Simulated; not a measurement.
# ThH2, a composed functional: a self-consistent calculation at fixed positions

Program: an electronic-structure code (development build), plane waves with its own PAW datasets. The cell is strained, with displaced atoms. It was generated, and needn't be a real material.

## Input

Lengths are in Å, energies in eV and positions fractional. Keys for the starting density, mixing and convergence are left out.

```yaml
crystal:
  lattice:
    - [-2.196057, 2.067432, 2.621595]
    - [2.062787, -2.022697, 2.476501]
    - [2.279971, 2.106611, -2.585131]
  atoms:
    - { symbol: Th, position: [0.0068, 0.006278, 0.997905] }
    - { symbol: H, position: [0.74239, 0.252789, 0.494978] }
    - { symbol: H, position: [0.273186, 0.769923, 0.522465] }
kpoints:
  mp_grid: { grid: [6, 6, 6], shift: [0.0, 0.0, 0.5] }
magnetization:
  spin_polarized: false
scf:
  occupations: { method: fermi_dirac, width: 0.0243 }
  lower_state_search: "off"
hamiltonian:
  pseudopotentials: { kind: paw }
  xc: { exchange: r2scan, correlation: pbe }
basis:
  ecutwfc: 500
```

## Result

- Free energy: -13276.0177 eV per cell, -4425.3392 eV per atom (its zero depends on the PAW datasets)
- Energy extrapolated to zero smearing: -13276.0166 eV per cell
- Valence electrons: 14
- k-points at the start of the run: 108
- Spin: not polarised

Electrons near each atom are the smooth valence density's integral over a sphere (radii in Å: Th 1.40, H 0.66). The spheres may overlap, only waves up to 11 Å⁻¹ are summed, and the values aren't ionic charges.

| Atom | Electrons |
|---|---|
| Th 1 | 8.40 |
| H 2 | 0.67 |
| H 3 | 0.67 |

Long-wave Fourier components of the smooth valence density, as its integral over the cell times exp(-iG·r), in electrons:

| h k l | d, Å | Re | Im |
|---|---|---|---|
| 1 0 -1 | 3.389 | 4.65 | -0.27 |
| 1 0 0 | 3.257 | 4.12 | -0.17 |
| 0 1 0 | 3.220 | 4.25 | -0.17 |
| 0 1 -1 | 3.197 | 4.15 | -0.22 |
| 0 0 1 | 3.068 | 2.49 | 0.14 |
| 1 -1 0 | 2.947 | 2.20 | -0.04 |
| 1 1 -1 | 2.546 | 1.35 | -0.17 |
| 1 -1 -1 | 2.168 | 2.57 | 0.07 |
| 1 -1 1 | 2.086 | 2.32 | -0.02 |
| 1 1 -2 | 1.982 | 1.96 | -0.12 |
| 2 0 -1 | 1.975 | 1.95 | -0.14 |
| 1 1 0 | 1.938 | 1.80 | -0.19 |
| 0 2 -1 | 1.882 | 1.62 | -0.15 |
| 1 0 -2 | 1.849 | 0.72 | -0.04 |

This state isn't known to be the ground state.
